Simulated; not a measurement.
# Sn3Rh3Eu3, PBE: a self-consistent calculation at fixed positions

Program: an electronic-structure code (development build), plane waves with its own PAW datasets. The cell is a known structure type with other elements put in, then strained and with its atoms displaced. It was generated, and needn't be a real material.

## Input

Lengths are in Å, energies in eV and positions fractional. Keys for the starting density, mixing and convergence are left out.

```yaml
crystal:
  lattice:
    - [3.829072, 7.031667, 0.078885]
    - [-3.728732, 6.973736, 0.067775]
    - [0.005439, 0.041455, 3.916347]
  atoms:
    - { symbol: Sn, position: [0.7521, 0.246712, 0.48823] }
    - { symbol: Sn, position: [0.282407, 0.99755, 0.514784] }
    - { symbol: Sn, position: [0.016935, 0.737145, 0.459648] }
    - { symbol: Rh, position: [0.320669, 0.308454, 0.493074] }
    - { symbol: Rh, position: [0.651688, 0.669718, 0.539669] }
    - { symbol: Eu, position: [0.373297, 0.622953, 0.013751] }
    - { symbol: Eu, position: [0.578866, 0.029501, 0.944993] }
    - { symbol: Eu, position: [0.980031, 0.41478, 0.904083] }
    - { symbol: Rh, position: [0.020922, 0.981667, 0.001928] }
kpoints:
  mp_grid: { grid: [3, 3, 5], shift: [0.5, 0.0, 0.5] }
magnetization:
  spin_polarized: false
scf:
  occupations: { method: fermi_dirac }
  lower_state_search: "off"
hamiltonian:
  pseudopotentials: { kind: paw }
  xc: pbe
basis:
  ecutwfc: 420
```

## Result

- Free energy: -63566.9063 eV per cell, -7062.9896 eV per atom (its zero depends on the PAW datasets)
- Energy extrapolated to zero smearing: -63565.6741 eV per cell
- Valence electrons: 144
- k-points at the start of the run: 23
- Spin: not polarised

Electrons near each atom are the smooth valence density's integral over a sphere (radii in Å: Sn 1.40, Rh 1.40, Eu 1.40). The spheres may overlap, only waves up to 11 Å⁻¹ are summed, and the values aren't ionic charges.

| Atom | Electrons |
|---|---|
| Sn 1 | 12.26 |
| Sn 2 | 12.40 |
| Sn 3 | 12.34 |
| Rh 4 | 16.28 |
| Rh 5 | 16.21 |
| Eu 6 | 14.84 |
| Eu 7 | 14.83 |
| Eu 8 | 14.83 |
| Rh 9 | 16.32 |

Long-wave Fourier components of the smooth valence density, as its integral over the cell times exp(-iG·r), in electrons:

| h k l | d, Å | Re | Im |
|---|---|---|---|
| 1 1 0 | 7.001 | 0.02 | -2.11 |
| 1 0 0 | 6.692 | 0.94 | -6.12 |
| 0 1 0 | 6.610 | 5.11 | 1.09 |
| 2 1 0 | 3.998 | 18.3 | 0.00 |
| 1 2 0 | 3.945 | 14.4 | 14.8 |
| 0 0 1 | 3.916 | -9.41 | 9.87 |
| 1 -1 0 | 3.779 | 2.31 | -1.73 |
| 2 2 0 | 3.501 | 11.2 | 1.39 |
| 1 1 1 | 3.449 | 21.1 | -7.82 |
| 1 0 1 | 3.398 | 4.20 | -1.85 |
| 1 1 -1 | 3.387 | 5.80 | 13.2 |
| 0 1 1 | 3.380 | 10.8 | 2.24 |
| 1 0 -1 | 3.361 | 13.6 | -0.62 |
| 0 1 -1 | 3.358 | 4.82 | 4.95 |

This state isn't known to be the ground state.
